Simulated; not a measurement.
# Cs2La2Zn2Te6, r2SCAN: a self-consistent calculation at fixed positions

Program: an electronic-structure code (development build), plane waves with its own PAW datasets. The cell is a slab in vacuum. It was generated, and needn't be a real material.

## Input

Lengths are in Å, energies in eV and positions fractional. Keys for the starting density, mixing and convergence are left out.

```yaml
crystal:
  lattice:
    - [8.668697, 0.0, 0.0]
    - [0.499678, 11.843438, 0.0]
    - [0.0, 0.0, 20.39025971]
  atoms:
    - { symbol: Cs, position: [0.602961, 0.758906, 0.51029701] }
    - { symbol: Cs, position: [0.483045, 0.265776, 0.41686571] }
    - { symbol: La, position: [0.132175, 0.017061, 0.56300388] }
    - { symbol: La, position: [0.094834, 0.503025, 0.5727196] }
    - { symbol: Zn, position: [0.114098, 0.760356, 0.44881595] }
    - { symbol: Zn, position: [0.951444, 0.256053, 0.46686871] }
    - { symbol: Te, position: [0.275624, 0.932699, 0.42655111] }
    - { symbol: Te, position: [0.805957, 0.439074, 0.48015651] }
    - { symbol: Te, position: [0.824185, 0.06927, 0.48902827] }
    - { symbol: Te, position: [0.287016, 0.570685, 0.4314798] }
    - { symbol: Te, position: [0.975063, 0.742856, 0.5831343] }
    - { symbol: Te, position: [0.225518, 0.265177, 0.55475503] }
kpoints:
  mp_grid: { grid: [2, 2, 1], shift: [0.0, 0.0, 0.0] }
magnetization:
  spin_polarized: false
scf:
  occupations: { method: fermi_dirac }
  lower_state_search: "off"
hamiltonian:
  pseudopotentials: { kind: paw }
  xc: r2scan
efield:
  axis: 3
  dipole_correction: true
basis:
  ecutwfc: 500
```

## Result

- Free energy: -72531.3572 eV per cell, -6044.2798 eV per atom (its zero depends on the PAW datasets)
- Energy extrapolated to zero smearing: -72531.3564 eV per cell
- Valence electrons: 160
- k-points at the start of the run: 4
- Spin: not polarised

Electrons near each atom are the smooth valence density's integral over a sphere (radii in Å: Cs 1.40, La 1.40, Zn 1.40, Te 1.40). The spheres may overlap, only waves up to 11 Å⁻¹ are summed, and the values aren't ionic charges.

| Atom | Electrons |
|---|---|
| Cs 1 | 6.68 |
| Cs 2 | 6.68 |
| La 3 | 8.12 |
| La 4 | 8.13 |
| Zn 5 | 11.00 |
| Zn 6 | 11.14 |
| Te 7 | 14.14 |
| Te 8 | 14.17 |
| Te 9 | 14.16 |
| Te 10 | 14.09 |
| Te 11 | 14.17 |
| Te 12 | 14.23 |

Long-wave Fourier components of the smooth valence density, as the integral over the cell of the density times exp(-iG·r), in electrons:

| h k l | d, Å | Re | Im |
|---|---|---|---|
| 0 0 1 | 20.390 | -147 | -4.83 |
| 0 1 0 | 11.843 | -2.52 | -0.03 |
| 0 1 1 | 10.241 | 1.27 | 0.98 |
| 0 1 -1 | 10.241 | 2.94 | 2.44 |
| 0 0 2 | 10.195 | 113 | 9.59 |
| 1 0 0 | 8.661 | 43.0 | -26.6 |
| 1 0 1 | 7.972 | -43.8 | 35.0 |
| 1 0 -1 | 7.972 | -36.1 | 8.13 |
| 0 1 2 | 7.727 | -0.66 | -5.21 |
| 0 1 -2 | 7.727 | -1.39 | -6.95 |
| 1 1 0 | 7.136 | 11.6 | 2.16 |
| 1 -1 0 | 6.855 | -10.5 | -5.40 |
| 0 0 3 | 6.797 | -68.7 | -14.0 |
| 1 1 1 | 6.735 | -16.5 | -16.6 |

This state isn't known to be the ground state.
